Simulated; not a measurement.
# BeSe, PBE: a self-consistent calculation at fixed positions

Program: an electronic-structure code (development build), plane waves with its own PAW datasets. The cell is a known structure type with other elements put in, at an estimated volume. It was generated, and needn't be a real material.

## Input

Lengths are in Å, energies in eV and positions fractional. Keys for the starting density, mixing and convergence are left out.

```yaml
crystal:
  lattice:
    - [0.0, 2.619158, 2.619158]
    - [2.619158, 0.0, 2.619158]
    - [2.619158, 2.619158, 0.0]
  atoms:
    - { symbol: Be, position: [0.0, 0.0, 0.0] }
    - { symbol: Se, position: [0.25, 0.25, 0.25] }
kpoints:
  mp_grid: { grid: [6, 6, 6], shift: [0.0, 0.0, 0.0] }
magnetization:
  spin_polarized: false
scf:
  occupations: { method: gaussian, width: 0.1858 }
  lower_state_search: "off"
hamiltonian:
  pseudopotentials: { kind: paw }
  xc: pbe
basis:
  ecutwfc: 420
```

## Result

- Free energy: -5563.4241 eV per cell, -2781.7120 eV per atom (its zero depends on the PAW datasets)
- Energy extrapolated to zero smearing: -5563.4241 eV per cell
- Valence electrons: 18
- k-points at the start of the run: 16
- Spin: not polarised

Electrons near each atom are the smooth valence density's integral over a sphere (radii in Å: Be 1.31, Se 1.40). The spheres may overlap, only waves up to 11 Å⁻¹ are summed, and the values aren't ionic charges.

| Atom | Electrons |
|---|---|
| Be 1 | 1.98 |
| Se 2 | 15.30 |

Long-wave Fourier components of the smooth valence density, as its integral over the cell times exp(-iG·r), in electrons:

| h k l | d, Å | Re | Im |
|---|---|---|---|
| 0 0 1 | 3.024 | 0.55 | -11.0 |
| 0 1 0 | 3.024 | 0.55 | -11.0 |
| 1 0 0 | 3.024 | 0.55 | -11.0 |
| 1 1 1 | 3.024 | 0.55 | 11.0 |
| 0 1 1 | 2.619 | -9.57 | 0.00 |
| 1 0 1 | 2.619 | -9.57 | 0.00 |
| 1 1 0 | 2.619 | -9.57 | 0.00 |
| 0 1 -1 | 1.852 | 7.16 | 0.00 |
| 1 0 -1 | 1.852 | 7.16 | 0.00 |
| 1 1 2 | 1.852 | 7.16 | 0.00 |
| 1 2 1 | 1.852 | 7.16 | 0.00 |
| 1 -1 0 | 1.852 | 7.16 | 0.00 |
| 2 1 1 | 1.852 | 7.16 | 0.00 |
| 0 1 2 | 1.579 | -0.11 | 5.93 |

This state isn't known to be the ground state.
